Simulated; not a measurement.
# Br6Cr2Cs2, a composed functional: a self-consistent calculation at fixed positions

Program: an electronic-structure code (development build), plane waves with its own PAW datasets. The cell is strained, with displaced atoms. It was generated, and needn't be a real material.

## Input

Lengths are in Å, energies in eV and positions fractional. Keys for the starting density, mixing and convergence are left out.

```yaml
crystal:
  lattice:
    - [3.963064, 6.772591, -0.026202]
    - [-3.69417, 6.617345, -0.021374]
    - [-0.00414, -0.023551, 6.602857]
  atoms:
    - { symbol: Br, position: [0.215253, 0.66962, 0.279116] }
    - { symbol: Br, position: [0.3228, 0.838581, 0.775687] }
    - { symbol: Br, position: [0.144925, 0.184816, 0.287976] }
    - { symbol: Br, position: [0.837765, 0.322474, 0.756793] }
    - { symbol: Br, position: [0.687975, 0.144524, 0.288472] }
    - { symbol: Br, position: [0.791899, 0.878678, 0.759535] }
    - { symbol: Cr, position: [0.020434, 0.998014, 0.988389] }
    - { symbol: Cr, position: [0.016205, 0.980025, 0.480919] }
    - { symbol: Cs, position: [0.370564, 0.299526, 0.748688] }
    - { symbol: Cs, position: [0.631205, 0.659395, 0.215582] }
kpoints:
  mp_grid: { grid: [3, 3, 3], shift: [0.5, 0.0, 0.5] }
magnetization:
  spin_polarized: false
scf:
  occupations: { method: fermi_dirac, width: 0.1451 }
  lower_state_search: "off"
hamiltonian:
  pseudopotentials: { kind: paw }
  xc: { exchange: r2scan, correlation: pbesol }
basis:
  ecutwfc: 500
```

## Result

- Free energy: -34968.4069 eV per cell, -3496.8407 eV per atom (its zero depends on the PAW datasets)
- Energy extrapolated to zero smearing: -34967.9921 eV per cell
- Valence electrons: 88
- k-points at the start of the run: 14
- Spin: not polarised

Electrons near each atom are the smooth valence density's integral over a sphere (radii in Å: Br 1.40, Cr 1.40, Cs 1.40). The spheres may overlap, only waves up to 11 Å⁻¹ are summed, and the values aren't ionic charges.

| Atom | Electrons |
|---|---|
| Br 1 | 6.18 |
| Br 2 | 6.16 |
| Br 3 | 6.12 |
| Br 4 | 6.12 |
| Br 5 | 6.13 |
| Br 6 | 6.12 |
| Cr 7 | 12.80 |
| Cr 8 | 12.92 |
| Cs 9 | 6.69 |
| Cs 10 | 6.69 |

Long-wave Fourier components of the smooth valence density, as its integral over the cell times exp(-iG·r), in electrons:

| h k l | d, Å | Re | Im |
|---|---|---|---|
| 1 0 0 | 6.762 | 20.4 | -2.29 |
| 1 1 0 | 6.691 | 28.0 | -2.75 |
| 0 0 1 | 6.603 | -0.86 | -0.06 |
| 0 1 0 | 6.530 | 27.1 | -0.16 |
| 1 0 -1 | 4.735 | -0.51 | 2.19 |
| 1 1 -1 | 4.716 | 2.12 | -1.28 |
| 1 0 1 | 4.713 | -2.24 | -0.03 |
| 1 1 1 | 4.683 | -3.31 | -6.71 |
| 0 1 -1 | 4.649 | -3.48 | -0.42 |
| 0 1 1 | 4.637 | 2.10 | 3.74 |
| 2 1 0 | 3.923 | 20.3 | -6.45 |
| 1 -1 0 | 3.826 | 20.4 | 0.36 |
| 1 2 0 | 3.788 | 21.6 | 5.75 |
| 2 1 -1 | 3.383 | -0.79 | -1.44 |

This state isn't known to be the ground state.
